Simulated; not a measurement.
# Be4, PBE0: a self-consistent calculation at fixed positions

Program: an electronic-structure code (development build), plane waves with its own PAW datasets. The cell is strained, with displaced atoms. It was generated, and needn't be a real material.

## Input

Lengths are in Å, energies in eV and positions fractional. Keys for the starting density, mixing and convergence are left out.

```yaml
crystal:
  lattice:
    - [3.448606, 2.019563, -0.019675]
    - [-1.139738, 2.002593, -0.020276]
    - [1.154905, 1.974642, 3.606475]
  atoms:
    - { symbol: Be, position: [0.043063, 0.43187, 0.177379] }
    - { symbol: Be, position: [0.53663, 0.883048, 0.204404] }
    - { symbol: Be, position: [0.443658, 0.10262, 0.678617] }
    - { symbol: Be, position: [0.945842, 0.628637, 0.750173] }
kpoints:
  mp_grid: { grid: [3, 5, 3], shift: [0, 0, 0] }
magnetization:
  spin_polarized: false
scf:
  occupations: { method: fermi_dirac }
hamiltonian:
  pseudopotentials: { kind: paw }
  xc: pbe0
basis:
  ecutwfc: 420
```

## Result

The hybrid ran on the mesh above. Its free energy and density were then corrected to a 5×8×5 mesh, by adding the change that a PBE run showed between the two meshes.

- Free energy: -371.1724 eV per cell, -92.7931 eV per atom (its zero depends on the PAW datasets)
- Valence electrons: 8
- k-points at the start of the run: 23
- Spin: not polarised

Electrons near each atom are the smooth valence density's integral over a sphere (radii in Å: Be 1.31). The spheres may overlap, only waves up to 11 Å⁻¹ are summed, and the values aren't ionic charges.

| Atom | Electrons |
|---|---|
| Be 1 | 2.26 |
| Be 2 | 2.35 |
| Be 3 | 2.31 |
| Be 4 | 2.32 |

Long-wave Fourier components of the smooth valence density, as its integral over the cell times exp(-iG·r), in electrons:

| h k l | d, Å | Re | Im |
|---|---|---|---|
| 0 0 1 | 3.626 | 0.30 | 0.05 |
| 1 0 0 | 3.514 | -0.01 | -0.05 |
| 1 0 1 | 3.486 | 0.49 | 0.26 |
| 0 1 0 | 2.207 | -0.01 | 0.10 |
| 0 1 1 | 2.185 | -0.09 | 0.07 |
| 1 0 -1 | 2.077 | 0.05 | -0.01 |
| 1 0 2 | 2.059 | -0.05 | 0.05 |
| 1 1 1 | 2.006 | -0.15 | -0.02 |
| 2 0 1 | 1.998 | -0.16 | -0.08 |
| 1 -1 0 | 1.985 | -0.17 | -0.03 |
| 0 0 2 | 1.813 | 0.14 | 0.10 |
| 1 1 0 | 1.771 | 0.17 | -0.01 |
| 2 0 0 | 1.757 | -0.18 | -0.02 |
| 1 -1 1 | 1.749 | -0.17 | -0.08 |

This state isn't known to be the ground state.
